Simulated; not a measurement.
# CrS, PBEsol: a self-consistent calculation at fixed positions

Program: an electronic-structure code (development build), plane waves with its own PAW datasets. The cell is a known structure type with other elements put in, at an estimated volume. It was generated, and needn't be a real material.

## Input

Lengths are in Å, energies in eV and positions fractional. Keys for the starting density, mixing and convergence are left out.

```yaml
crystal:
  lattice:
    - [0.0, 2.76563977, 2.76563977]
    - [2.76563977, 0.0, 2.76563977]
    - [2.76563977, 2.76563977, 0.0]
  atoms:
    - { symbol: Cr, position: [0.0, 0.0, 0.0], spin: 4.0 }
    - { symbol: S, position: [0.25, 0.25, 0.25] }
kpoints:
  mp_grid: { grid: [6, 6, 6], shift: [0.0, 0.0, 0.0] }
magnetization:
  spin_polarized: true
scf:
  occupations: { method: fermi_dirac, width: 0.0242 }
hamiltonian:
  pseudopotentials: { kind: paw }
  xc: pbesol
basis:
  ecutwfc: 420
```

## Result

- Free energy: -4234.4969 eV per cell, -2117.2485 eV per atom (its zero depends on the PAW datasets)
- Energy extrapolated to zero smearing: -4234.4954 eV per cell
- Valence electrons: 20
- k-points at the start of the run: 16
- Spin: collinear
- Total spin moment of the cell: about 4.0 μB

Electrons near each atom are the smooth valence density's integral over a sphere (radii in Å: Cr 1.40, S 1.32). The spheres may overlap, only waves up to 11 Å⁻¹ are summed, and the values aren't ionic charges. The spin moments are the program's own, from other spheres that don't overlap.

| Atom | Electrons | Spin moment, μB |
|---|---|---|
| Cr 1 | 13.18 | 3.32 |
| S 2 | 5.46 | -0.07 |

Long-wave Fourier components of the smooth valence density, as the integral over the cell of the density times exp(-iG·r), in electrons:

| h k l | d, Å | Re | Im |
|---|---|---|---|
| 1 1 1 | 3.193 | 9.71 | 2.92 |
| 0 0 1 | 3.193 | 9.71 | -2.92 |
| 0 1 0 | 3.193 | 9.71 | -2.92 |
| 1 0 0 | 3.193 | 9.71 | -2.92 |
| 0 1 1 | 2.766 | 6.64 | 0.00 |
| 1 0 1 | 2.766 | 6.64 | 0.00 |
| 1 1 0 | 2.766 | 6.64 | 0.00 |
| 1 1 2 | 1.956 | 7.24 | 0.00 |
| 1 2 1 | 1.956 | 7.24 | 0.00 |
| 1 -1 0 | 1.956 | 7.24 | 0.00 |
| 2 1 1 | 1.956 | 7.24 | 0.00 |
| 0 1 -1 | 1.956 | 7.24 | 0.00 |
| 1 0 -1 | 1.956 | 7.24 | 0.00 |
| 1 2 0 | 1.668 | 5.33 | 0.16 |

This state isn't known to be the ground state.
